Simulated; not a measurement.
# Ag4Sc, PBE: a self-consistent calculation at fixed positions

Program: an electronic-structure code (development build), plane waves with its own PAW datasets. The cell is strained, with displaced atoms. It was generated, and needn't be a real material.

## Input

Lengths are in Å, energies in eV and positions fractional. Keys for the starting density, mixing and convergence are left out.

```yaml
crystal:
  lattice:
    - [0.008191, -0.000478, 4.0085]
    - [3.226632, -3.230983, 2.011254]
    - [3.237379, 3.249922, -1.998019]
  atoms:
    - { symbol: Ag, position: [0.381123, 0.771195, 0.579255] }
    - { symbol: Ag, position: [0.208924, 0.384498, 0.771947] }
    - { symbol: Ag, position: [0.595257, 0.209738, 0.416043] }
    - { symbol: Ag, position: [0.76042, 0.620312, 0.184121] }
    - { symbol: Sc, position: [0.020304, 0.962823, 0.987797] }
kpoints:
  mp_grid: { grid: [5, 4, 4], shift: [0.0, 0.5, 0.5] }
magnetization:
  spin_polarized: false
scf:
  occupations: { method: fermi_dirac }
  lower_state_search: "off"
hamiltonian:
  pseudopotentials: { kind: paw }
  xc: pbe
basis:
  ecutwfc: 420
```

## Result

- Free energy: -32498.4546 eV per cell, -6499.6909 eV per atom (its zero depends on the PAW datasets)
- Energy extrapolated to zero smearing: -32498.4259 eV per cell
- Valence electrons: 87
- k-points at the start of the run: 40
- Spin: not polarised

Electrons near each atom are the smooth valence density's integral over a sphere (radii in Å: Ag 1.40, Sc 1.40). The spheres may overlap, only waves up to 11 Å⁻¹ are summed, and the values aren't ionic charges.

| Atom | Electrons |
|---|---|
| Ag 1 | 18.29 |
| Ag 2 | 18.24 |
| Ag 3 | 18.24 |
| Ag 4 | 18.24 |
| Sc 5 | 9.62 |

Long-wave Fourier components of the smooth valence density, as its integral over the cell times exp(-iG·r), in electrons:

| h k l | d, Å | Re | Im |
|---|---|---|---|
| 0 0 1 | 4.590 | -10.6 | 1.42 |
| 0 1 0 | 4.563 | -9.07 | 2.64 |
| 1 1 0 | 3.413 | -2.02 | 0.70 |
| 1 1 -1 | 3.409 | -5.43 | -3.13 |
| 1 0 0 | 3.409 | -10.2 | -2.07 |
| 1 0 -1 | 3.400 | -7.77 | 0.22 |
| 0 1 -1 | 3.240 | -7.44 | 4.91 |
| 0 1 1 | 3.232 | 0.98 | 2.24 |
| 1 0 1 | 2.353 | 44.4 | 6.20 |
| 1 1 1 | 2.353 | -10.5 | -2.57 |
| 1 1 -2 | 2.350 | 44.7 | -2.01 |
| 1 2 -1 | 2.346 | -2.17 | -1.73 |
| 1 2 0 | 2.346 | 43.8 | 6.71 |
| 1 0 -2 | 2.345 | -5.67 | 1.11 |

This state isn't known to be the ground state.
